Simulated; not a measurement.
# N3H8MnCl2, a composed functional: a self-consistent calculation at fixed positions

Program: an electronic-structure code (development build), plane waves with its own PAW datasets. The cell is a crystal's, with a point defect. It was generated, and needn't be a real material.

## Input

Lengths are in Å, energies in eV and positions fractional. Keys for the starting density, mixing and convergence are left out.

```yaml
crystal:
  lattice:
    - [4.585766, 4.150912, -0.048879]
    - [4.51304, -4.068471, 0.092346]
    - [1.129035, 0.083295, -4.183308]
  atoms:
    - { symbol: "N", position: [0.235662, 0.848184, 0.610654] }
    - { symbol: "N", position: [0.748811, 0.159515, 0.376954] }
    - { symbol: "N", position: [0.858743, 0.251858, 0.604791] }
    - { symbol: H, position: [0.339965, 0.983835, 0.501732] }
    - { symbol: H, position: [0.009554, 0.668208, 0.498101] }
    - { symbol: H, position: [0.678506, 0.995061, 0.522337] }
    - { symbol: H, position: [0.983354, 0.316778, 0.474946] }
    - { symbol: Mn, position: [0.99909, 0.014655, 0.001301] }
    - { symbol: Cl, position: [0.295412, 0.276587, 0.002095] }
    - { symbol: Cl, position: [0.733445, 0.711662, 0.010266] }
    - { symbol: H, position: [0.365288, 0.736452, 0.706383] }
    - { symbol: H, position: [0.266048, 0.634409, 0.279099] }
    - { symbol: H, position: [0.635934, 0.258495, 0.301163] }
    - { symbol: H, position: [0.721285, 0.363697, 0.718279] }
kpoints:
  mp_grid: { grid: [3, 3, 4], shift: [0.5, 0.5, 0.0] }
magnetization:
  spin_polarized: false
scf:
  occupations: { method: gaussian, width: 0.0239 }
  lower_state_search: "off"
hamiltonian:
  pseudopotentials: { kind: paw }
  xc:
    exchange: { pbe: { weight: 1.0, kappa: 0.718, mu: 0.2311 } }
    correlation: lda
total_charge: 2
basis:
  ecutwfc: 420
```

## Result

- Free energy: -7430.4743 eV per cell, -530.7482 eV per atom (its zero depends on the PAW datasets)
- Energy extrapolated to zero smearing: -7430.4697 eV per cell
- Valence electrons: 50
- k-points at the start of the run: 19
- Spin: not polarised

Electrons near each atom are the smooth valence density's integral over a sphere (radii in Å: N 1.02, H 0.66, Mn 1.40, Cl 1.28). The spheres may overlap, only waves up to 11 Å⁻¹ are summed, and the values aren't ionic charges.

| Atom | Electrons |
|---|---|
| N 1 | 4.84 |
| N 2 | 5.26 |
| N 3 | 5.28 |
| H 4 | 0.84 |
| H 5 | 0.36 |
| H 6 | 0.72 |
| H 7 | 1.13 |
| Mn 8 | 13.73 |
| Cl 9 | 5.97 |
| Cl 10 | 5.95 |
| H 11 | 0.80 |
| H 12 | 0.36 |
| H 13 | 1.08 |
| H 14 | 0.78 |

Long-wave Fourier components of the smooth valence density, as its integral over the cell times exp(-iG·r), in electrons:

| h k l | d, Å | Re | Im |
|---|---|---|---|
| 1 0 0 | 6.029 | 13.7 | 3.83 |
| 0 1 0 | 5.979 | 15.5 | -5.87 |
| 1 1 0 | 4.398 | 14.1 | -3.02 |
| 0 0 1 | 4.187 | 9.16 | 1.89 |
| 1 -1 0 | 4.107 | 8.46 | 2.11 |
| 1 0 1 | 3.816 | 10.6 | -0.39 |
| 0 1 1 | 3.697 | 3.77 | 1.83 |
| 1 1 1 | 3.514 | 2.05 | 3.40 |
| 0 1 -1 | 3.213 | 7.73 | 1.56 |
| 1 0 -1 | 3.155 | 3.94 | -3.18 |
| 2 0 0 | 3.014 | -4.17 | 3.99 |
| 0 2 0 | 2.989 | -2.85 | -2.08 |
| 1 -1 1 | 2.984 | 25.7 | -2.67 |
| 1 -1 -1 | 2.882 | 22.1 | 0.39 |

This state isn't known to be the ground state.
